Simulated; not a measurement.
# N4O4S6, a composed functional: a self-consistent calculation at fixed positions

Program: an electronic-structure code (development build), plane waves with its own PAW datasets. The cell is a known structure type with other elements put in, at an estimated volume, with no exact symmetry. It was generated, and needn't be a real material.

## Input

Lengths are in Å, energies in eV and positions fractional. Keys for the starting density, mixing and convergence are left out.

```yaml
crystal:
  lattice:
    - [-6.81629322, -0.01419229, -0.01369108]
    - [-0.00946186, -4.57982323, 0.00512238]
    - [-0.98200983, 2.27861382, 8.53948497]
  atoms:
    - { symbol: "N", position: [0.879084, 0.214256, 0.310916] }
    - { symbol: "N", position: [0.609288, 0.870338, 0.685592] }
    - { symbol: "N", position: [0.104185, 0.809887, 0.68234] }
    - { symbol: "N", position: [0.363457, 0.098895, 0.315203] }
    - { symbol: O, position: [0.810504, 0.709299, 0.133873] }
    - { symbol: O, position: [0.668469, 0.560411, 0.879417] }
    - { symbol: O, position: [0.187558, 0.301064, 0.865568] }
    - { symbol: O, position: [0.329535, 0.445569, 0.147785] }
    - { symbol: S, position: [0.760407, 0.825813, 0.99379] }
    - { symbol: S, position: [0.251734, 0.121646, 0.01419] }
    - { symbol: S, position: [0.862298, 0.891138, 0.322025] }
    - { symbol: S, position: [0.623312, 0.558362, 0.69828] }
    - { symbol: S, position: [0.125384, 0.110468, 0.667414] }
    - { symbol: S, position: [0.369845, 0.470411, 0.298318] }
kpoints:
  mp_grid: { grid: [3, 4, 2], shift: [0.0, 0.0, 0.5] }
magnetization:
  spin_polarized: false
scf:
  occupations: { method: fermi_dirac, width: 0.0898 }
  lower_state_search: "off"
hamiltonian:
  pseudopotentials: { kind: paw }
  xc: { exchange: { pbe: 0.22, rpw86: 0.78 }, correlation: lda }
basis:
  ecutwfc: 420
```

## Result

- Free energy: -9456.9671 eV per cell, -675.4977 eV per atom (its zero depends on the PAW datasets)
- Energy extrapolated to zero smearing: -9456.9553 eV per cell
- Valence electrons: 80
- k-points at the start of the run: 12
- Spin: not polarised

Electrons near each atom are the smooth valence density's integral over a sphere (radii in Å: N 1.02, O 0.95, S 1.32). The spheres may overlap, only waves up to 11 Å⁻¹ are summed, and the values aren't ionic charges.

| Atom | Electrons |
|---|---|
| N 1 | 4.93 |
| N 2 | 5.04 |
| N 3 | 5.10 |
| N 4 | 4.61 |
| O 5 | 5.94 |
| O 6 | 5.97 |
| O 7 | 5.63 |
| O 8 | 6.14 |
| S 9 | 6.84 |
| S 10 | 5.41 |
| S 11 | 6.22 |
| S 12 | 6.59 |
| S 13 | 6.31 |
| S 14 | 7.12 |

Long-wave Fourier components of the smooth valence density, as its integral over the cell times exp(-iG·r), in electrons:

| h k l | d, Å | Re | Im |
|---|---|---|---|
| 0 0 1 | 8.544 | 10.1 | -1.19 |
| 1 0 0 | 6.773 | -0.79 | -0.12 |
| 1 0 1 | 5.625 | -2.25 | 0.93 |
| 1 0 -1 | 5.038 | -0.72 | 0.84 |
| 0 1 0 | 4.426 | -0.61 | 2.01 |
| 0 1 -1 | 4.421 | -1.91 | 0.50 |
| 0 0 2 | 4.272 | -16.3 | -0.64 |
| 1 0 2 | 3.812 | 0.26 | 0.95 |
| 1 1 0 | 3.762 | -11.1 | -2.14 |
| 1 -1 1 | 3.746 | 15.0 | -0.42 |
| 1 1 -1 | 3.660 | -25.0 | 0.17 |
| 1 -1 0 | 3.650 | 27.7 | -0.05 |
| 0 1 1 | 3.573 | -12.9 | 0.89 |
| 0 1 -2 | 3.565 | -10.2 | 1.55 |

This state isn't known to be the ground state.
